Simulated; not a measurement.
# Nb4Br8Sb8As, r2SCAN: a self-consistent calculation at fixed positions

Program: an electronic-structure code (development build), plane waves with its own PAW datasets. The cell is a crystal's, with a point defect. It was generated, and needn't be a real material.

## Input

Lengths are in Å, energies in eV and positions fractional. Keys for the starting density, mixing and convergence are left out.

```yaml
crystal:
  lattice:
    - [4.249787, -0.002918, 6.931951]
    - [3.512624, -6.160966, 0.002985]
    - [6.290174, 6.165076, -6.93464]
  atoms:
    - { symbol: Nb, position: [0.063868, 0.807434, 0.061494] }
    - { symbol: Nb, position: [0.552906, 0.302614, 0.566133] }
    - { symbol: Nb, position: [0.434412, 0.700521, 0.453934] }
    - { symbol: Nb, position: [0.930174, 0.183741, 0.930636] }
    - { symbol: Br, position: [0.089438, 0.461147, 0.871325] }
    - { symbol: Br, position: [0.590866, 0.967527, 0.370951] }
    - { symbol: Br, position: [0.075849, 0.921491, 0.332893] }
    - { symbol: Br, position: [0.595266, 0.402179, 0.832956] }
    - { symbol: Br, position: [0.396629, 0.038853, 0.623199] }
    - { symbol: Br, position: [0.897054, 0.545177, 0.130115] }
    - { symbol: Br, position: [0.401573, 0.594022, 0.179685] }
    - { symbol: Br, position: [0.903993, 0.092612, 0.668418] }
    - { symbol: Sb, position: [0.264025, 0.596714, 0.590595] }
    - { symbol: Sb, position: [0.767864, 0.114604, 0.092848] }
    - { symbol: Sb, position: [0.253654, 0.895339, 0.907566] }
    - { symbol: Sb, position: [0.729796, 0.403797, 0.393624] }
    - { symbol: Sb, position: [0.257337, 0.400513, 0.388186] }
    - { symbol: Sb, position: [0.741483, 0.882498, 0.891329] }
    - { symbol: Sb, position: [0.232386, 0.104725, 0.113586] }
    - { symbol: Sb, position: [0.727837, 0.600062, 0.594676] }
    - { symbol: As, position: [0.493407, 0.092995, 0.947747] }
kpoints:
  mp_grid: { grid: [3, 3, 2], shift: [0.5, 0.5, 0.5] }
magnetization:
  spin_polarized: false
scf:
  occupations: { method: fermi_dirac }
  lower_state_search: "off"
hamiltonian:
  pseudopotentials: { kind: paw }
  xc: r2scan
basis:
  ecutwfc: 500
```

## Result

- Free energy: -97457.1101 eV per cell, -4640.8148 eV per atom (its zero depends on the PAW datasets)
- Energy extrapolated to zero smearing: -97456.9137 eV per cell
- Valence electrons: 243
- k-points at the start of the run: 9
- Spin: not polarised

Electrons near each atom are the smooth valence density's integral over a sphere (radii in Å: Nb 1.40, Br 1.40, Sb 1.40, As 1.40). The spheres may overlap, only waves up to 11 Å⁻¹ are summed, and the values aren't ionic charges.

| Atom | Electrons |
|---|---|
| Nb 1 | 11.16 |
| Nb 2 | 11.19 |
| Nb 3 | 11.37 |
| Nb 4 | 11.21 |
| Br 5 | 6.07 |
| Br 6 | 6.07 |
| Br 7 | 6.04 |
| Br 8 | 6.09 |
| Br 9 | 6.12 |
| Br 10 | 6.06 |
| Br 11 | 6.06 |
| Br 12 | 6.06 |
| Sb 13 | 13.43 |
| Sb 14 | 13.42 |
| Sb 15 | 13.31 |
| Sb 16 | 13.25 |
| Sb 17 | 13.33 |
| Sb 18 | 13.44 |
| Sb 19 | 13.29 |
| Sb 20 | 13.44 |
| As 21 | 14.30 |

Long-wave Fourier components of the smooth valence density, as its integral over the cell times exp(-iG·r), in electrons:

| h k l | d, Å | Re | Im |
|---|---|---|---|
| 0 0 1 | 10.777 | 12.3 | 3.47 |
| 1 0 0 | 7.705 | -17.2 | -0.68 |
| 1 0 -1 | 6.932 | 46.1 | 9.08 |
| 0 1 0 | 6.773 | 10.7 | -7.50 |
| 0 1 -1 | 6.161 | 70.8 | -12.3 |
| 1 1 -1 | 5.775 | -8.77 | 9.41 |
| 1 1 0 | 5.765 | 23.9 | 4.11 |
| 1 0 1 | 5.764 | 22.6 | -5.92 |
| 0 0 2 | 5.389 | 56.4 | 8.48 |
| 0 1 1 | 5.386 | 58.1 | -2.87 |
| 1 0 -2 | 4.880 | -10.1 | 7.30 |
| 1 1 -2 | 4.607 | 2.64 | 14.0 |
| 1 -1 0 | 4.603 | -10.1 | -5.80 |
| 1 1 1 | 4.593 | -12.1 | 0.41 |

This state isn't known to be the ground state.
